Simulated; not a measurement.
# K2Zn2Sb2, PBEsol: a self-consistent calculation at fixed positions

Program: an electronic-structure code (development build), plane waves with its own PAW datasets. The cell is a known structure type with other elements put in, at an estimated volume, with no exact symmetry. It was generated, and needn't be a real material.

## Input

Lengths are in Å, energies in eV and positions fractional. Keys for the starting density, mixing and convergence are left out.

```yaml
crystal:
  lattice:
    - [4.48161445, 0.01405937, 0.03732721]
    - [-2.22863145, 3.7087523, -0.13372498]
    - [0.09030963, -0.32144376, 10.46061266]
  atoms:
    - { symbol: K, position: [0.964656, 0.024525, 0.008931] }
    - { symbol: K, position: [0.999807, 0.072811, 0.496954] }
    - { symbol: Zn, position: [0.31283, 0.628688, 0.760732] }
    - { symbol: Zn, position: [0.71988, 0.391324, 0.227823] }
    - { symbol: Sb, position: [0.269692, 0.694117, 0.24976] }
    - { symbol: Sb, position: [0.7182, 0.35829, 0.746615] }
kpoints:
  mp_grid: { grid: [5, 5, 2], shift: [0.0, 0.5, 0.5] }
magnetization:
  spin_polarized: false
scf:
  occupations: { method: fermi_dirac, width: 0.0856 }
  lower_state_search: "off"
hamiltonian:
  pseudopotentials: { kind: paw }
  xc: pbesol
basis:
  ecutwfc: 420
```

## Result

- Free energy: -22410.4826 eV per cell, -3735.0804 eV per atom (its zero depends on the PAW datasets)
- Energy extrapolated to zero smearing: -22410.4814 eV per cell
- Valence electrons: 72
- k-points at the start of the run: 25
- Spin: not polarised

Electrons near each atom are the smooth valence density's integral over a sphere (radii in Å: K 1.40, Zn 1.40, Sb 1.40). The spheres may overlap, only waves up to 11 Å⁻¹ are summed, and the values aren't ionic charges.

| Atom | Electrons |
|---|---|
| K 1 | 7.86 |
| K 2 | 7.85 |
| Zn 3 | 11.45 |
| Zn 4 | 11.62 |
| Sb 5 | 13.47 |
| Sb 6 | 13.34 |

Long-wave Fourier components of the smooth valence density, as the integral over the cell of the density times exp(-iG·r), in electrons:

| h k l | d, Å | Re | Im |
|---|---|---|---|
| 0 0 1 | 10.444 | 2.10 | -0.53 |
| 0 0 2 | 5.222 | -31.1 | -2.57 |
| 1 0 0 | 3.848 | 3.20 | 1.76 |
| 1 -1 0 | 3.824 | -13.5 | 1.89 |
| 0 1 0 | 3.710 | -12.6 | -0.97 |
| 1 -1 1 | 3.646 | -4.18 | 1.99 |
| 1 0 -1 | 3.631 | 2.25 | 4.80 |
| 1 0 1 | 3.591 | -3.33 | -1.31 |
| 0 1 -1 | 3.567 | -5.82 | 4.07 |
| 1 -1 -1 | 3.538 | 3.18 | -3.57 |
| 0 0 3 | 3.482 | -5.00 | -1.85 |
| 0 1 1 | 3.430 | 4.02 | -1.04 |
| 1 -1 2 | 3.156 | 27.8 | 7.19 |
| 1 0 -2 | 3.124 | 14.2 | 1.33 |

This state isn't known to be the ground state.
